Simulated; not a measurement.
# Ga4Pt4Mn4, r2SCAN: a self-consistent calculation at fixed positions

Program: an electronic-structure code (development build), plane waves with its own PAW datasets. The cell is a slab in vacuum. It was generated, and needn't be a real material.

## Input

Lengths are in Å, energies in eV and positions fractional. Keys for the starting density, mixing and convergence are left out.

```yaml
crystal:
  lattice:
    - [4.450176, 0.0, 0.0]
    - [-2.225836, 3.854815, 0.0]
    - [0.0, 0.0, 27.0601067]
  atoms:
    - { symbol: Ga, position: [0.309576, 0.687869, 0.47604108] }
    - { symbol: Ga, position: [0.340871, 0.728159, 0.68588446] }
    - { symbol: Ga, position: [0.657674, 0.316795, 0.36153128] }
    - { symbol: Ga, position: [0.713268, 0.378304, 0.58017301] }
    - { symbol: Pt, position: [0.305638, 0.658874, 0.37030178] }
    - { symbol: Pt, position: [0.286982, 0.657649, 0.58330499] }
    - { symbol: Pt, position: [0.681688, 0.320591, 0.47675882] }
    - { symbol: Pt, position: [0.665282, 0.302325, 0.67618058] }
    - { symbol: Mn, position: [0.021422, 0.019265, 0.31411554] }
    - { symbol: Mn, position: [0.002209, 0.030458, 0.52549627] }
    - { symbol: Mn, position: [0.975223, 0.026133, 0.42578539] }
    - { symbol: Mn, position: [0.981114, 0.988722, 0.63966549] }
kpoints:
  mp_grid: { grid: [5, 5, 1], shift: [0.0, 0.0, 0.0] }
magnetization:
  spin_polarized: false
scf:
  occupations: { method: cold, width: 0.1319 }
  lower_state_search: "off"
hamiltonian:
  pseudopotentials: { kind: paw }
  xc: r2scan
efield:
  axis: 3
  dipole_correction: true
  amplitude: -0.202
basis:
  ecutwfc: 500
```

## Result

- Free energy: -80914.7112 eV per cell, -6742.8926 eV per atom (its zero depends on the PAW datasets)
- Energy extrapolated to zero smearing: -80914.7134 eV per cell
- Valence electrons: 184
- k-points at the start of the run: 13
- Spin: not polarised

Electrons near each atom are the smooth valence density's integral over a sphere (radii in Å: Ga 1.40, Pt 1.40, Mn 1.40). The spheres may overlap, only waves up to 11 Å⁻¹ are summed, and the values aren't ionic charges.

| Atom | Electrons |
|---|---|
| Ga 1 | 12.18 |
| Ga 2 | 12.23 |
| Ga 3 | 12.04 |
| Ga 4 | 12.37 |
| Pt 5 | 16.95 |
| Pt 6 | 17.07 |
| Pt 7 | 17.06 |
| Pt 8 | 17.10 |
| Mn 9 | 13.87 |
| Mn 10 | 14.11 |
| Mn 11 | 14.10 |
| Mn 12 | 14.15 |

Long-wave Fourier components of the smooth valence density, as the integral over the cell of the density times exp(-iG·r), in electrons:

| h k l | d, Å | Re | Im |
|---|---|---|---|
| 0 0 1 | 27.060 | -134 | 9.10 |
| 0 0 2 | 13.530 | 31.8 | -6.89 |
| 0 0 3 | 9.020 | 35.4 | -3.42 |
| 0 0 4 | 6.765 | -28.7 | 8.57 |
| 0 0 5 | 5.412 | -13.3 | -2.74 |
| 0 0 6 | 4.510 | 31.6 | -4.66 |
| 0 0 7 | 3.866 | -11.8 | 0.38 |
| 0 1 0 | 3.855 | 5.70 | -3.94 |
| 1 -1 0 | 3.854 | -13.5 | 2.57 |
| 1 0 0 | 3.854 | 10.1 | -0.02 |
| 0 1 1 | 3.816 | -3.89 | -4.28 |
| 0 1 -1 | 3.816 | 0.11 | 10.5 |
| 1 -1 1 | 3.816 | 13.9 | -17.4 |
| 1 -1 -1 | 3.816 | 6.44 | 11.2 |

This state isn't known to be the ground state. Spin polarisation was switched off, and a magnetic state may lie much lower.
